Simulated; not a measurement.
# CSiOH2, ωPBEh: a self-consistent calculation at fixed positions

Program: an electronic-structure code (development build), plane waves with its own PAW datasets. The system is an isolated atom, molecule or cluster in a periodic box.

## Input

Lengths are in Å, energies in eV and positions fractional. Keys for the starting density, mixing and convergence are left out.

```yaml
crystal:
  lattice:
    - [10.600858, 0.0, 0.0]
    - [0.0, 9.4659, 0.0]
    - [0.0, 0.0, 9.905255]
  atoms:
    - { symbol: C, position: [0.554195567, 0.479010489, 0.424568835], spin: 1.0 }
    - { symbol: Si, position: [0.48748127, 0.508210176, 0.604998926], spin: 1.0 }
    - { symbol: O, position: [0.360874353, 0.57021817, 0.612458494] }
    - { symbol: H, position: [0.639125647, 0.41667396, 0.43362089] }
    - { symbol: H, position: [0.589803803, 0.58332604, 0.387541506] }
kpoints:
  mp_grid: { grid: [1, 1, 1], shift: [0, 0, 0] }
magnetization:
  spin_polarized: true
scf:
  occupations: { method: gaussian, width: 0.0287 }
hamiltonian:
  pseudopotentials: { kind: paw }
  xc: wpbeh
basis:
  ecutwfc: 420
```

## Result

- Free energy: -1482.9799 eV per cell, -296.5960 eV per atom (its zero depends on the PAW datasets)
- Valence electrons: 16
- k-points at the start of the run: 1
- Spin: collinear
- Total spin moment of the cell: about 0.0 μB

Electrons near each atom are the smooth valence density's integral over a sphere (radii in Å: C 1.06, Si 1.40, O 0.95, H 0.66). The spheres may overlap, only waves up to 11 Å⁻¹ are summed, and the values aren't ionic charges. The spin moments are the program's own, from other spheres that don't overlap.

| Atom | Electrons | Spin moment, μB |
|---|---|---|
| C 1 | 4.00 | 0.09 |
| Si 2 | 4.88 | -0.03 |
| O 3 | 5.78 | -0.12 |
| H 4 | 0.89 | 0.00 |
| H 5 | 0.83 | -0.01 |

Long-wave Fourier components of the smooth valence density, as its integral over the cell times exp(-iG·r), in electrons:

| h k l | d, Å | Re | Im |
|---|---|---|---|
| 1 0 0 | 10.601 | -12.2 | -2.58 |
| 0 0 1 | 9.905 | -12.2 | 3.23 |
| 0 1 0 | 9.466 | -14.2 | 2.31 |
| 1 0 1 | 7.237 | 13.6 | -0.27 |
| 1 0 -1 | 7.237 | 5.13 | 3.53 |
| 1 1 0 | 7.061 | 13.2 | 0.78 |
| 1 -1 0 | 7.061 | 8.60 | 3.60 |
| 0 1 1 | 6.843 | 8.94 | -4.32 |
| 0 1 -1 | 6.843 | 12.8 | 1.20 |
| 1 1 1 | 5.750 | -12.6 | 2.38 |
| 1 1 -1 | 5.750 | -7.62 | -3.27 |
| 1 -1 1 | 5.750 | -11.6 | -1.93 |
| 1 -1 -1 | 5.750 | -1.69 | -2.70 |
| 2 0 0 | 5.300 | 4.10 | 2.30 |

This state isn't known to be the ground state.
